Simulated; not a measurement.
# F6MoNa, r2SCAN with spin-orbit coupling: a self-consistent calculation at fixed positions

Program: an electronic-structure code (development build), plane waves with its own PAW datasets. The cell is strained, with displaced atoms. It was generated, and needn't be a real material.

## Input

Lengths are in Å, energies in eV and positions fractional. Keys for the starting density, mixing and convergence are left out.

```yaml
crystal:
  lattice:
    - [0.025095, 4.14656, 4.112632]
    - [4.148077, -0.003357, 4.141083]
    - [4.132786, 4.159721, 0.011935]
  atoms:
    - { symbol: F, position: [0.796504, 0.210755, 0.205786] }
    - { symbol: F, position: [0.234618, 0.783859, 0.209892] }
    - { symbol: F, position: [0.211572, 0.801103, 0.779477] }
    - { symbol: F, position: [0.793578, 0.210997, 0.78923] }
    - { symbol: F, position: [0.210109, 0.20654, 0.792549] }
    - { symbol: F, position: [0.786638, 0.793122, 0.201824] }
    - { symbol: Mo, position: [0.009966, 0.996356, 0.001321], spin: 2, spin_axis: [0.7048, 0.7094, 0.00204] }
    - { symbol: Na, position: [0.50091, 0.493208, 0.506056] }
kpoints:
  mp_grid: { grid: [4, 4, 4], shift: [0.0, 0.0, 0.0] }
magnetization:
  noncollinear: true
  spin_orbit: true
scf:
  occupations: { method: fermi_dirac, width: 0.0229 }
hamiltonian:
  pseudopotentials: { kind: paw_fr }
  xc: r2scan
basis:
  ecutwfc: 500
```

## Result

- Free energy: -11311.4605 eV per cell, -1413.9326 eV per atom (its zero depends on the PAW datasets)
- Energy extrapolated to zero smearing: -11311.4605 eV per cell
- Valence electrons: 65
- k-points at the start of the run: 64
- Spin: spinor wavefunctions
- Total spin moment of the cell: about (0.7, 0.7, 0.0) μB

Electrons near each atom are the smooth valence density's integral over a sphere (radii in Å: F 0.96, Mo 1.40, Na 1.40). The spheres may overlap, only waves up to 11 Å⁻¹ are summed, and the values aren't ionic charges. The spin moments are the program's own, under a smooth weight round each atom that overlaps its neighbours', so an atom can show some of a neighbour's spin and they needn't add up to the total.

| Atom | Electrons | Spin moment (x, y, z), μB |
|---|---|---|
| F 1 | 6.89 | 0.07, 0.07, 0.01 |
| F 2 | 6.84 | 0.10, 0.10, 0.00 |
| F 3 | 6.90 | 0.08, 0.08, 0.01 |
| F 4 | 6.86 | 0.10, 0.10, 0.00 |
| F 5 | 6.93 | 0.08, 0.08, 0.00 |
| F 6 | 6.86 | 0.07, 0.07, 0.00 |
| Mo 7 | 15.99 | 0.47, 0.47, 0.00 |
| Na 8 | 8.23 | 0.00, 0.00, 0.00 |

Long-wave Fourier components of the smooth valence density, as the integral over the cell of the density times exp(-iG·r), in electrons:

| h k l | d, Å | Re | Im |
|---|---|---|---|
| 0 1 0 | 4.792 | 12.7 | -0.14 |
| 1 1 1 | 4.787 | 11.4 | -0.61 |
| 0 0 1 | 4.768 | 12.4 | 0.38 |
| 1 0 0 | 4.748 | 11.4 | -0.82 |
| 1 0 1 | 4.155 | 30.4 | 0.60 |
| 0 1 1 | 4.128 | 31.0 | 0.54 |
| 1 1 0 | 4.121 | 30.9 | -1.91 |
| 1 1 2 | 2.932 | 5.32 | 0.20 |
| 0 1 -1 | 2.932 | 5.80 | -0.12 |
| 1 2 1 | 2.931 | 6.02 | -0.28 |
| 1 -1 0 | 2.925 | 5.55 | 0.09 |
| 2 1 1 | 2.920 | 5.07 | -0.09 |
| 1 0 -1 | 2.902 | 5.66 | -0.41 |
| 1 -1 1 | 2.505 | 0.08 | 0.83 |

This state isn't known to be the ground state.
